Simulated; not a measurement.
# Se2HoRb, PBE +U: a self-consistent calculation at fixed positions

Program: an electronic-structure code (development build), plane waves with its own PAW datasets. The cell is strained, with displaced atoms. It was generated, and needn't be a real material.

## Input

Lengths are in Å, energies in eV and positions fractional. Keys for the starting density, mixing and convergence are left out.

```yaml
crystal:
  lattice:
    - [2.141611, 3.715776, 0.016491]
    - [-2.124903, 3.70613, 0.002687]
    - [-2.10448, 1.253007, 8.025962]
  atoms:
    - { symbol: Se, position: [0.273036, 0.481348, 0.708755] }
    - { symbol: Se, position: [0.788148, 0.480728, 0.310724] }
    - { symbol: Ho, position: [0.559705, 0.975107, 0.522863] }
    - { symbol: Rb, position: [0.970689, 0.999717, 0.989585] }
kpoints:
  mp_grid: { grid: [5, 5, 3], shift: [0.5, 0.0, 0.5] }
magnetization:
  spin_polarized: true
scf:
  occupations: { method: fermi_dirac, width: 0.0123 }
hamiltonian:
  pseudopotentials: { kind: paw }
  xc: pbe
  hubbard:
    projectors: all-electron-ortho-atomic
    sites: [{ species: Ho, l: f, u_eff: 6.16 }]
basis:
  ecutwfc: 420
```

## Result

- Free energy: -25530.7950 eV per cell, -6382.6987 eV per atom (its zero depends on the PAW datasets)
- Energy extrapolated to zero smearing: -25530.7950 eV per cell
- Valence electrons: 62
- k-points at the start of the run: 38
- Spin: collinear
- Total spin moment of the cell: about 4.0 μB

Electrons near each atom are the smooth valence density's integral over a sphere (radii in Å: Se 1.40, Ho 1.40, Rb 1.40). The spheres may overlap, only waves up to 11 Å⁻¹ are summed, and the values aren't ionic charges. The spin moments are the program's own, from other spheres that don't overlap.

| Atom | Electrons | Spin moment, μB |
|---|---|---|
| Se 1 | 15.14 | -0.01 |
| Se 2 | 15.03 | -0.01 |
| Ho 3 | 18.62 | 3.99 |
| Rb 4 | 7.47 | 0.00 |

Eigenvalues of the Hubbard occupation matrices (spin up; spin down):

- Ho 3 4f: 1.00 1.00 1.00 1.00 1.00 1.00 1.00; 0.00 0.01 0.01 0.02 1.00 1.00 1.00

Long-wave Fourier components of the smooth valence density, as its integral over the cell times exp(-iG·r), in electrons:

| h k l | d, Å | Re | Im |
|---|---|---|---|
| 0 0 1 | 8.030 | -20.8 | 3.80 |
| 0 0 2 | 4.015 | 0.14 | -1.19 |
| 1 0 0 | 3.667 | -7.71 | 6.22 |
| 1 1 0 | 3.665 | -10.7 | 4.33 |
| 0 1 1 | 3.647 | -2.10 | 0.58 |
| 1 1 1 | 3.551 | -3.69 | -0.97 |
| 1 0 -1 | 3.534 | -3.71 | 0.23 |
| 0 1 0 | 3.533 | -4.39 | -0.58 |
| 1 0 1 | 3.168 | 36.8 | -11.1 |
| 1 1 -1 | 3.152 | 39.9 | -0.75 |
| 0 1 2 | 3.143 | 36.1 | -1.26 |
| 1 1 2 | 2.947 | 5.76 | 5.02 |
| 0 1 -1 | 2.935 | -1.81 | -2.91 |
| 1 0 -2 | 2.926 | 2.94 | 0.56 |

This state isn't known to be the ground state. An open f shell has many self-consistent states, and a run often ends in a higher one.
